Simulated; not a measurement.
# LiZn7F16, PBE: a self-consistent calculation at fixed positions

Program: an electronic-structure code (development build), plane waves with its own PAW datasets. The cell is a crystal's, with a point defect. It was generated, and needn't be a real material.

## Input

Lengths are in Å, energies in eV and positions fractional. Keys for the starting density, mixing and convergence are left out.

```yaml
crystal:
  lattice:
    - [4.70917575, 4.70917575, 0.0]
    - [-4.70917575, 4.70917575, 0.0]
    - [0.0, 0.0, 6.21611199]
  atoms:
    - { symbol: Li, position: [0.0, 0.0, 0.0] }
    - { symbol: Zn, position: [0.0, 0.0, 0.5] }
    - { symbol: Zn, position: [0.5, 0.5, 0.0] }
    - { symbol: Zn, position: [0.5, 0.5, 0.5] }
    - { symbol: Zn, position: [0.5, 0.0, 0.25] }
    - { symbol: Zn, position: [0.5, 0.0, 0.75] }
    - { symbol: Zn, position: [0.0, 0.5, 0.25] }
    - { symbol: Zn, position: [0.0, 0.5, 0.75] }
    - { symbol: F, position: [0.306462835, 0.0, 0.0], spin: 0.1667 }
    - { symbol: F, position: [0.304, 0.0, 0.5] }
    - { symbol: F, position: [0.804, 0.5, 0.0] }
    - { symbol: F, position: [0.804, 0.5, 0.5] }
    - { symbol: F, position: [0.693537165, 0.0, 0.0], spin: 0.1667 }
    - { symbol: F, position: [0.696, 0.0, 0.5] }
    - { symbol: F, position: [0.196, 0.5, 0.0] }
    - { symbol: F, position: [0.196, 0.5, 0.5] }
    - { symbol: F, position: [0.5, 0.696, 0.25] }
    - { symbol: F, position: [0.5, 0.696, 0.75] }
    - { symbol: F, position: [0.0, 0.197584028, 0.252020444], spin: 0.1667 }
    - { symbol: F, position: [0.0, 0.197584028, 0.747979556], spin: 0.1667 }
    - { symbol: F, position: [0.5, 0.304, 0.25] }
    - { symbol: F, position: [0.5, 0.304, 0.75] }
    - { symbol: F, position: [0.0, 0.802415972, 0.252020444], spin: 0.1667 }
    - { symbol: F, position: [0.0, 0.802415972, 0.747979556], spin: 0.1667 }
kpoints:
  mp_grid: { grid: [3, 3, 3], shift: [0.5, 0.5, 0.0] }
magnetization:
  spin_polarized: true
scf:
  occupations: { method: gaussian, width: 0.055 }
hamiltonian:
  pseudopotentials: { kind: paw }
  xc: pbe
basis:
  ecutwfc: 420
```

## Result

- Free energy: -36381.2904 eV per cell, -1515.8871 eV per atom (its zero depends on the PAW datasets)
- Energy extrapolated to zero smearing: -36381.2806 eV per cell
- Valence electrons: 199
- k-points at the start of the run: 8
- Spin: collinear
- Total spin moment of the cell: about 0.3 μB

Electrons near each atom are the smooth valence density's integral over a sphere (radii in Å: Li 1.40, Zn 1.40, F 0.96). The spheres may overlap, only waves up to 11 Å⁻¹ are summed, and the values aren't ionic charges. The spin moments are the program's own, from other spheres that don't overlap.

| Atom | Electrons | Spin moment, μB |
|---|---|---|
| Li 1 | 3.35 | 0.00 |
| Zn 2 | 11.58 | 0.02 |
| Zn 3 | 11.61 | 0.01 |
| Zn 4 | 11.63 | 0.01 |
| Zn 5 | 11.63 | 0.05 |
| Zn 6 | 11.63 | 0.05 |
| Zn 7 | 11.62 | 0.01 |
| Zn 8 | 11.62 | 0.01 |
| F 9 | 6.71 | 0.05 |
| F 10 | 6.73 | 0.03 |
| F 11 | 6.74 | 0.00 |
| F 12 | 6.74 | 0.00 |
| F 13 | 6.71 | 0.05 |
| F 14 | 6.73 | 0.03 |
| F 15 | 6.74 | 0.00 |
| F 16 | 6.74 | 0.00 |
| F 17 | 6.74 | 0.01 |
| F 18 | 6.74 | 0.01 |
| F 19 | 6.70 | 0.01 |
| F 20 | 6.70 | 0.01 |
| F 21 | 6.74 | 0.01 |
| F 22 | 6.74 | 0.01 |
| F 23 | 6.70 | 0.01 |
| F 24 | 6.70 | 0.01 |

Long-wave Fourier components of the smooth valence density, as its integral over the cell times exp(-iG·r), in electrons:

| h k l | d, Å | Re | Im |
|---|---|---|---|
| 0 1 0 | 6.660 | -8.41 | 0.00 |
| 1 0 0 | 6.660 | -8.38 | 0.00 |
| 0 0 1 | 6.216 | -8.39 | 0.00 |
| 1 1 0 | 4.709 | -8.07 | 0.00 |
| 1 -1 0 | 4.709 | -8.07 | 0.00 |
| 0 1 1 | 4.544 | -7.57 | 0.00 |
| 0 1 -1 | 4.544 | -7.57 | 0.00 |
| 1 0 1 | 4.544 | -8.12 | 0.00 |
| 1 0 -1 | 4.544 | -8.12 | 0.00 |
| 1 1 1 | 3.754 | -7.42 | 0.00 |
| 1 1 -1 | 3.754 | -7.42 | 0.00 |
| 1 -1 1 | 3.754 | -7.42 | 0.00 |
| 1 -1 -1 | 3.754 | -7.42 | 0.00 |
| 0 2 0 | 3.330 | 72.9 | 0.00 |

This state isn't known to be the ground state.
